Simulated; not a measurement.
# SnLi2Au, LDA: a self-consistent calculation at fixed positions

Program: an electronic-structure code (development build), plane waves with its own PAW datasets. The cell matches entry 1510220 of the Crystallography Open Database, at 1.010 times its volume per atom.

## Input

Lengths are in Å, energies in eV and positions fractional. Keys for the starting density, mixing and convergence are left out.

```yaml
crystal:
  lattice:
    - [0.0, 3.229145, 3.229145]
    - [3.229145, 0.0, 3.229145]
    - [3.229145, 3.229145, 0.0]
  atoms:
    - { symbol: Sn, position: [0.0, 0.0, 0.0] }
    - { symbol: Li, position: [0.5, 0.5, 0.5] }
    - { symbol: Li, position: [0.25, 0.25, 0.25] }
    - { symbol: Au, position: [0.75, 0.75, 0.75] }
kpoints:
  mp_grid: { grid: [5, 5, 5], shift: [0.0, 0.0, 0.0] }
magnetization:
  spin_polarized: false
scf:
  occupations: { method: fermi_dirac, width: 0.0227 }
  lower_state_search: "off"
hamiltonian:
  pseudopotentials: { kind: paw }
  xc: lda
basis:
  ecutwfc: 420
```

## Result

- Free energy: -19150.1666 eV per cell, -4787.5417 eV per atom (its zero depends on the PAW datasets)
- Energy extrapolated to zero smearing: -19150.1648 eV per cell
- Valence electrons: 39
- k-points at the start of the run: 10
- Spin: not polarised

Electrons near each atom are the smooth valence density's integral over a sphere (radii in Å: Sn 1.40, Li 1.40, Au 1.40). The spheres may overlap, only waves up to 11 Å⁻¹ are summed, and the values aren't ionic charges.

| Atom | Electrons |
|---|---|
| Sn 1 | 12.38 |
| Li 2 | 2.76 |
| Li 3 | 2.75 |
| Au 4 | 17.92 |

Long-wave Fourier components of the smooth valence density, as its integral over the cell times exp(-iG·r), in electrons:

| h k l | d, Å | Re | Im |
|---|---|---|---|
| 0 1 0 | 3.729 | 7.52 | 11.7 |
| 1 0 0 | 3.729 | 7.52 | 11.7 |
| 0 0 1 | 3.729 | 7.52 | 11.7 |
| 1 1 1 | 3.729 | 7.52 | -11.7 |
| 1 1 0 | 3.229 | -3.75 | 0.00 |
| 0 1 1 | 3.229 | -3.75 | 0.00 |
| 1 0 1 | 3.229 | -3.75 | 0.00 |
| 1 -1 0 | 2.283 | 17.9 | 0.00 |
| 0 1 -1 | 2.283 | 17.9 | 0.00 |
| 1 0 -1 | 2.283 | 17.9 | 0.00 |
| 1 2 1 | 2.283 | 17.9 | 0.00 |
| 2 1 1 | 2.283 | 17.9 | 0.00 |
| 1 1 2 | 2.283 | 17.9 | 0.00 |
| 1 -1 1 | 1.947 | 3.54 | 5.19 |

This state isn't known to be the ground state.
